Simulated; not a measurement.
# TlMg2Sm, PBE: a self-consistent calculation at fixed positions

Program: an electronic-structure code (development build), plane waves with its own PAW datasets. The cell is a known structure type with other elements put in, then strained and with its atoms displaced. It was generated, and needn't be a real material.

## Input

Lengths are in Å, energies in eV and positions fractional. Keys for the starting density, mixing and convergence are left out.

```yaml
crystal:
  lattice:
    - [0.039457, 3.660013, 3.705906]
    - [3.740414, 0.019177, 3.726186]
    - [3.759909, 3.699788, -0.000318]
  atoms:
    - { symbol: Tl, position: [0.972291, 0.042094, 0.029755], spin: 0.0 }
    - { symbol: Mg, position: [0.241543, 0.216538, 0.235339], spin: 0.0 }
    - { symbol: Mg, position: [0.774633, 0.694671, 0.800478], spin: 0.0 }
    - { symbol: Sm, position: [0.482693, 0.502735, 0.539206], spin: 5.0 }
kpoints:
  mp_grid: { grid: [4, 4, 4], shift: [0.0, 0.0, 0.5] }
magnetization:
  spin_polarized: true
scf:
  occupations: { method: gaussian, width: 0.2042 }
hamiltonian:
  pseudopotentials: { kind: paw }
  xc: pbe
basis:
  ecutwfc: 420
```

## Result

- Free energy: -23536.3558 eV per cell, -5884.0889 eV per atom (its zero depends on the PAW datasets)
- Energy extrapolated to zero smearing: -23536.2702 eV per cell
- Valence electrons: 49
- k-points at the start of the run: 32
- Spin: collinear
- Total spin moment of the cell: about 6.2 μB

Electrons near each atom are the smooth valence density's integral over a sphere (radii in Å: Tl 1.40, Mg 1.40, Sm 1.40). The spheres may overlap, only waves up to 11 Å⁻¹ are summed, and the values aren't ionic charges. The spin moments are the program's own, from other spheres that don't overlap.

| Atom | Electrons | Spin moment, μB |
|---|---|---|
| Tl 1 | 11.36 | -0.01 |
| Mg 2 | 8.96 | 0.03 |
| Mg 3 | 8.95 | 0.03 |
| Sm 4 | 13.84 | 5.75 |

Long-wave Fourier components of the smooth valence density, as its integral over the cell times exp(-iG·r), in electrons:

| h k l | d, Å | Re | Im |
|---|---|---|---|
| 0 0 1 | 4.302 | 1.45 | 0.68 |
| 1 1 1 | 4.301 | -6.17 | -1.24 |
| 0 1 0 | 4.271 | -3.47 | -2.54 |
| 1 0 0 | 4.240 | -0.43 | 0.28 |
| 0 1 1 | 3.730 | 2.59 | -8.98 |
| 1 1 0 | 3.716 | 3.73 | -3.30 |
| 1 0 1 | 3.670 | 4.13 | 0.86 |
| 1 2 1 | 2.640 | 24.7 | 0.68 |
| 1 1 2 | 2.637 | 24.3 | -5.58 |
| 1 0 -1 | 2.626 | 25.8 | 5.51 |
| 0 1 -1 | 2.619 | 24.9 | 6.13 |
| 2 1 1 | 2.604 | 25.7 | -0.14 |
| 1 -1 0 | 2.595 | 24.9 | -0.82 |
| 1 2 2 | 2.257 | 1.97 | 0.76 |

This state isn't known to be the ground state. An open f shell has many self-consistent states, and a run often ends in a higher one.
